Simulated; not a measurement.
# GeCu2Se4Cd, a composed functional: a self-consistent calculation at fixed positions

Program: an electronic-structure code (development build), plane waves with its own PAW datasets. The cell is a slab in vacuum. It was generated, and needn't be a real material.

## Input

Lengths are in Å, energies in eV and positions fractional. Keys for the starting density, mixing and convergence are left out.

```yaml
crystal:
  lattice:
    - [5.823152, 0.0, 0.0]
    - [3.22569, 6.123871, 0.0]
    - [0.0, 0.0, 14.641785]
  atoms:
    - { symbol: Ge, position: [0.475669, 0.043321, 0.060136] }
    - { symbol: Cu, position: [0.570561, 0.816124, 0.322496] }
    - { symbol: Cu, position: [0.180948, 0.630779, 0.166205] }
    - { symbol: Se, position: [0.384447, 0.754559, 0.038005] }
    - { symbol: Se, position: [0.099548, 0.363223, 0.088537] }
    - { symbol: Se, position: [0.751999, 0.933784, 0.196135] }
    - { symbol: Se, position: [0.400108, 0.543473, 0.284088] }
    - { symbol: Cd, position: [0.841354, 0.244517, 0.23824] }
kpoints:
  mp_grid: { grid: [4, 3, 1], shift: [0.5, 0.0, 0.0] }
magnetization:
  spin_polarized: false
scf:
  occupations: { method: fermi_dirac }
  lower_state_search: "off"
hamiltonian:
  pseudopotentials: { kind: paw }
  xc: { exchange: r2scan, correlation: pbesol }
basis:
  ecutwfc: 500
```

## Result

- Free energy: -47791.6863 eV per cell, -5973.9608 eV per atom (its zero depends on the PAW datasets)
- Energy extrapolated to zero smearing: -47791.6442 eV per cell
- Valence electrons: 136
- k-points at the start of the run: 6
- Spin: not polarised

Electrons near each atom are the smooth valence density's integral over a sphere (radii in Å: Ge 1.40, Cu 1.40, Se 1.40, Cd 1.40). The spheres may overlap, only waves up to 11 Å⁻¹ are summed, and the values aren't ionic charges.

| Atom | Electrons |
|---|---|
| Ge 1 | 12.93 |
| Cu 2 | 18.12 |
| Cu 3 | 18.89 |
| Se 4 | 14.98 |
| Se 5 | 15.05 |
| Se 6 | 15.19 |
| Se 7 | 15.33 |
| Cd 8 | 18.66 |

Long-wave Fourier components of the smooth valence density, as its integral over the cell times exp(-iG·r), in electrons:

| h k l | d, Å | Re | Im |
|---|---|---|---|
| 0 0 1 | 14.642 | 45.9 | -99.7 |
| 0 0 2 | 7.321 | -34.1 | -36.3 |
| 0 1 0 | 6.124 | -2.22 | 21.2 |
| 0 1 1 | 5.650 | 15.3 | 5.89 |
| 0 1 -1 | 5.650 | -11.8 | -4.17 |
| 1 1 0 | 5.361 | -0.47 | 0.98 |
| 1 0 0 | 5.152 | -21.1 | -7.38 |
| 1 1 1 | 5.034 | -0.35 | -3.25 |
| 1 1 -1 | 5.034 | -16.2 | 10.3 |
| 0 0 3 | 4.881 | 6.46 | 4.81 |
| 1 0 1 | 4.860 | 7.40 | -10.7 |
| 1 0 -1 | 4.860 | -3.08 | -31.0 |
| 0 1 2 | 4.697 | 0.60 | 0.50 |
| 0 1 -2 | 4.697 | 14.9 | -3.52 |

This state isn't known to be the ground state.
